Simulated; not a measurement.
# FeC2N2Se2, CAM-B3LYP: a self-consistent calculation at fixed positions

Program: an electronic-structure code (development build), plane waves with its own PAW datasets. The cell is a known structure type with other elements put in, at an estimated volume. It was generated, and needn't be a real material.

## Input

Lengths are in Å, energies in eV and positions fractional. Keys for the starting density, mixing and convergence are left out.

```yaml
crystal:
  lattice:
    - [0.0, 3.868678, 0.0]
    - [5.494929, -1.934339, 0.0]
    - [1.654527, 0.0, -6.158425]
  atoms:
    - { symbol: Fe, position: [0.0, 0.0, 0.0] }
    - { symbol: C, position: [0.75861, 0.51722, 0.778] }
    - { symbol: C, position: [0.24139, 0.48278, 0.222] }
    - { symbol: "N", position: [0.85963, 0.71926, 0.82342] }
    - { symbol: "N", position: [0.14037, 0.28074, 0.17658] }
    - { symbol: Se, position: [0.6103, 0.2206, 0.7332] }
    - { symbol: Se, position: [0.3897, 0.7794, 0.2668] }
kpoints:
  mp_grid: { grid: [3, 2, 2], shift: [0, 0, 0] }
magnetization:
  spin_polarized: false
scf:
  occupations: { method: fermi_dirac }
hamiltonian:
  pseudopotentials: { kind: paw }
  xc: cam_b3lyp
basis:
  ecutwfc: 420
```

## Result

The hybrid ran on the mesh above. Its free energy and density were then corrected to a 5×4×3 mesh, by adding the change that a BLYP run showed between the two meshes.

- Free energy: -16721.5491 eV per cell, -2388.7927 eV per atom (its zero depends on the PAW datasets)
- Valence electrons: 66
- k-points at the start of the run: 8
- Spin: not polarised

Electrons near each atom are the smooth valence density's integral over a sphere (radii in Å: Fe 1.40, C 1.06, N 1.02, Se 1.40). The spheres may overlap, only waves up to 11 Å⁻¹ are summed, and the values aren't ionic charges.

| Atom | Electrons |
|---|---|
| Fe 1 | 15.32 |
| C 2 | 4.62 |
| C 3 | 4.62 |
| N 4 | 5.20 |
| N 5 | 5.20 |
| Se 6 | 15.42 |
| Se 7 | 15.42 |

Long-wave Fourier components of the smooth valence density, as its integral over the cell times exp(-iG·r), in electrons:

| h k l | d, Å | Re | Im |
|---|---|---|---|
| 0 0 1 | 6.158 | 16.7 | 0.00 |
| 0 1 0 | 5.307 | 11.1 | 0.00 |
| 0 1 1 | 4.663 | 29.3 | 0.00 |
| 1 0 0 | 3.635 | -0.91 | 0.00 |
| 1 -1 0 | 3.635 | -0.91 | 0.00 |
| 0 1 -1 | 3.586 | -5.91 | 0.00 |
| 1 0 1 | 3.260 | -8.36 | 0.00 |
| 1 -1 -1 | 3.260 | -8.36 | 0.00 |
| 0 0 2 | 3.079 | -18.3 | 0.00 |
| 0 1 2 | 3.026 | 2.53 | 0.00 |
| 1 0 -1 | 3.015 | 37.9 | 0.00 |
| 1 -1 1 | 3.015 | 37.9 | 0.00 |
| 0 2 1 | 2.705 | 21.3 | 0.00 |
| 0 2 0 | 2.653 | -10.2 | 0.00 |

This state isn't known to be the ground state.
